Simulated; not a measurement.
# K4PbCd2, a composed functional: a self-consistent calculation at fixed positions

Program: an electronic-structure code (development build), plane waves with its own PAW datasets. The cell is a crystal's, with a point defect. It was generated, and needn't be a real material.

## Input

Lengths are in Å, energies in eV and positions fractional. Keys for the starting density, mixing and convergence are left out.

```yaml
crystal:
  lattice:
    - [-6.534253, 0.001735, 0.032173]
    - [-0.026132, -4.369119, 5.635663]
    - [-0.028444, 4.385705, 5.648686]
  atoms:
    - { symbol: K, position: [0.759242, 0.334837, 0.00286] }
    - { symbol: K, position: [0.246226, 0.018731, 0.319089] }
    - { symbol: K, position: [0.736942, 0.967586, 0.675815] }
    - { symbol: K, position: [0.252352, 0.688391, 0.96667] }
    - { symbol: Pb, position: [0.25814, 0.237837, 0.765646] }
    - { symbol: Cd, position: [0.008388, 0.507333, 0.494813] }
    - { symbol: Cd, position: [0.497825, 0.487466, 0.473956] }
kpoints:
  mp_grid: { grid: [2, 2, 2], shift: [0, 0, 0] }
magnetization:
  spin_polarized: false
scf:
  occupations: { method: fermi_dirac }
hamiltonian:
  pseudopotentials: { kind: paw }
  xc: { preset: r2scan0, exx: 0.14 }
basis:
  ecutwfc: 500
```

## Result

The hybrid ran on the mesh above. Its free energy and density were then corrected to a 3×3×3 mesh, by adding the change that an r2SCAN run showed between the two meshes.

- Free energy: -34625.4934 eV per cell, -4946.4991 eV per atom (its zero depends on the PAW datasets)
- Valence electrons: 90
- k-points at the start of the run: 8
- Spin: not polarised

Electrons near each atom are the smooth valence density's integral over a sphere (radii in Å: K 1.40, Pb 1.40, Cd 1.40). The spheres may overlap, only waves up to 11 Å⁻¹ are summed, and the values aren't ionic charges.

| Atom | Electrons |
|---|---|
| K 1 | 7.81 |
| K 2 | 7.81 |
| K 3 | 7.81 |
| K 4 | 7.82 |
| Pb 5 | 12.08 |
| Cd 6 | 18.64 |
| Cd 7 | 18.64 |

Long-wave Fourier components of the smooth valence density, as its integral over the cell times exp(-iG·r), in electrons:

| h k l | d, Å | Re | Im |
|---|---|---|---|
| 0 0 1 | 6.927 | -26.8 | 10.0 |
| 0 1 0 | 6.907 | -27.5 | -11.8 |
| 1 0 0 | 6.534 | -0.77 | -13.5 |
| 0 1 1 | 5.642 | 30.6 | 3.10 |
| 1 0 1 | 4.768 | 0.22 | 0.89 |
| 1 1 0 | 4.760 | -1.38 | 1.30 |
| 1 0 -1 | 4.738 | 0.17 | -1.12 |
| 1 -1 0 | 4.734 | 0.22 | -2.91 |
| 0 1 -1 | 4.377 | 14.2 | -4.00 |
| 1 1 1 | 4.291 | 0.16 | -16.4 |
| 1 -1 -1 | 4.250 | -0.08 | -6.26 |
| 1 -1 1 | 3.638 | -19.9 | 5.85 |
| 1 1 -1 | 3.636 | 20.7 | 6.62 |
| 0 0 2 | 3.463 | 23.8 | 9.23 |

This state isn't known to be the ground state.
